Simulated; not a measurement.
# GaS2, PBE: a self-consistent calculation at fixed positions

Program: an electronic-structure code (development build), plane waves with its own PAW datasets. The cell is a known structure type with other elements put in, then strained and with its atoms displaced. It was generated, and needn't be a real material.

## Input

Lengths are in Å, energies in eV and positions fractional. Keys for the starting density, mixing and convergence are left out.

```yaml
crystal:
  lattice:
    - [1.800193, 3.088203, 0.00304]
    - [-1.782311, 3.077878, -0.007118]
    - [0.016356, -0.00379, 5.753124]
  atoms:
    - { symbol: Ga, position: [0.973509, 0.054556, 0.047437] }
    - { symbol: S, position: [0.311916, 0.343724, 0.246118] }
    - { symbol: S, position: [0.645724, 0.690365, 0.764666] }
kpoints:
  mp_grid: { grid: [6, 6, 3], shift: [0.0, 0.5, 0.0] }
magnetization:
  spin_polarized: false
scf:
  occupations: { method: fermi_dirac }
  lower_state_search: "off"
hamiltonian:
  pseudopotentials: { kind: paw }
  xc: pbe
basis:
  ecutwfc: 420
```

## Result

- Free energy: -5587.4132 eV per cell, -1862.4711 eV per atom (its zero depends on the PAW datasets)
- Energy extrapolated to zero smearing: -5587.3519 eV per cell
- Valence electrons: 25
- k-points at the start of the run: 54
- Spin: not polarised

Electrons near each atom are the smooth valence density's integral over a sphere (radii in Å: Ga 1.40, S 1.32). The spheres may overlap, only waves up to 11 Å⁻¹ are summed, and the values aren't ionic charges.

| Atom | Electrons |
|---|---|
| Ga 1 | 12.11 |
| S 2 | 5.34 |
| S 3 | 5.05 |

Long-wave Fourier components of the smooth valence density, as its integral over the cell times exp(-iG·r), in electrons:

| h k l | d, Å | Re | Im |
|---|---|---|---|
| 0 0 1 | 5.753 | 11.5 | -3.36 |
| 1 0 0 | 3.105 | 6.33 | 1.10 |
| 0 1 0 | 3.090 | 6.11 | -2.86 |
| 1 1 0 | 3.083 | 6.07 | -1.64 |
| 0 0 2 | 2.877 | 2.62 | -4.67 |
| 1 0 1 | 2.738 | 4.58 | -1.50 |
| 0 1 -1 | 2.728 | 12.2 | -0.67 |
| 1 0 -1 | 2.728 | 11.2 | 4.41 |
| 1 1 -1 | 2.719 | 4.69 | 0.77 |
| 1 1 1 | 2.716 | 11.0 | -3.90 |
| 0 1 1 | 2.716 | 2.94 | -4.56 |
| 1 0 2 | 2.115 | 7.26 | -2.95 |
| 0 1 -2 | 2.111 | 8.19 | 1.83 |
| 1 0 -2 | 2.106 | 6.42 | 5.30 |

This state isn't known to be the ground state.
